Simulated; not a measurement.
# Ta2O7SrLi2, a composed functional: a self-consistent calculation at fixed positions

Program: an electronic-structure code (development build), plane waves with its own PAW datasets. The cell is disordered. It was generated, and needn't be a real material.

## Input

Lengths are in Å, energies in eV and positions fractional. Keys for the starting density, mixing and convergence are left out.

```yaml
crystal:
  lattice:
    - [5.755058, -0.116395, 0.154426]
    - [-0.753147, 4.457364, 0.390413]
    - [-0.399184, -0.209577, 6.247014]
  atoms:
    - { symbol: Ta, position: [0.792802, 0.935949, 0.840819] }
    - { symbol: Ta, position: [0.823203, 0.414012, 0.172573] }
    - { symbol: O, position: [0.153742, 0.665158, 0.638449] }
    - { symbol: O, position: [0.190402, 0.891569, 0.104198] }
    - { symbol: O, position: [0.098538, 0.646878, 0.906471] }
    - { symbol: O, position: [0.322164, 0.930239, 0.808457] }
    - { symbol: O, position: [0.954212, 0.342362, 0.581887] }
    - { symbol: O, position: [0.926522, 0.934057, 0.210006] }
    - { symbol: Sr, position: [0.505709, 0.825121, 0.39209] }
    - { symbol: O, position: [0.088734, 0.929557, 0.445675] }
    - { symbol: Li, position: [0.516195, 0.376183, 0.752314] }
    - { symbol: Li, position: [0.293109, 0.365367, 0.093733] }
kpoints:
  mp_grid: { grid: [3, 4, 3], shift: [0.0, 0.5, 0.5] }
magnetization:
  spin_polarized: false
scf:
  occupations: { method: fermi_dirac }
  lower_state_search: "off"
hamiltonian:
  pseudopotentials: { kind: paw }
  xc: { exchange: r2scan, correlation: pbesol }
basis:
  ecutwfc: 500
```

## Result

- Free energy: -27849.8777 eV per cell, -2320.8231 eV per atom (its zero depends on the PAW datasets)
- Energy extrapolated to zero smearing: -27849.7782 eV per cell
- Valence electrons: 84
- k-points at the start of the run: 18
- Spin: not polarised

Electrons near each atom are the smooth valence density's integral over a sphere (radii in Å: Ta 1.40, O 0.95, Sr 1.40, Li 1.40). The spheres may overlap, only waves up to 11 Å⁻¹ are summed, and the values aren't ionic charges.

| Atom | Electrons |
|---|---|
| Ta 1 | 10.74 |
| Ta 2 | 10.87 |
| O 3 | 5.47 |
| O 4 | 5.54 |
| O 5 | 5.56 |
| O 6 | 5.50 |
| O 7 | 5.47 |
| O 8 | 5.61 |
| Sr 9 | 8.13 |
| O 10 | 5.46 |
| Li 11 | 2.75 |
| Li 12 | 2.80 |

Long-wave Fourier components of the smooth valence density, as its integral over the cell times exp(-iG·r), in electrons:

| h k l | d, Å | Re | Im |
|---|---|---|---|
| 0 0 1 | 6.249 | 5.65 | 0.31 |
| 1 0 0 | 5.659 | 18.5 | 0.88 |
| 0 1 0 | 4.453 | 10.1 | 15.4 |
| 1 0 -1 | 4.248 | -3.12 | 4.74 |
| 1 0 1 | 4.143 | 7.58 | 1.80 |
| 1 -1 0 | 3.856 | -12.3 | -3.91 |
| 0 1 1 | 3.730 | -2.72 | 1.28 |
| 0 1 -1 | 3.531 | 3.49 | -0.42 |
| 1 -1 -1 | 3.385 | 6.50 | -1.54 |
| 1 1 0 | 3.226 | 9.41 | -1.83 |
| 1 -1 1 | 3.187 | -3.27 | -10.9 |
| 0 0 2 | 3.124 | -5.72 | -1.19 |
| 1 1 1 | 2.900 | -10.5 | 3.63 |
| 1 1 -1 | 2.835 | 10.4 | 11.1 |

This state isn't known to be the ground state.
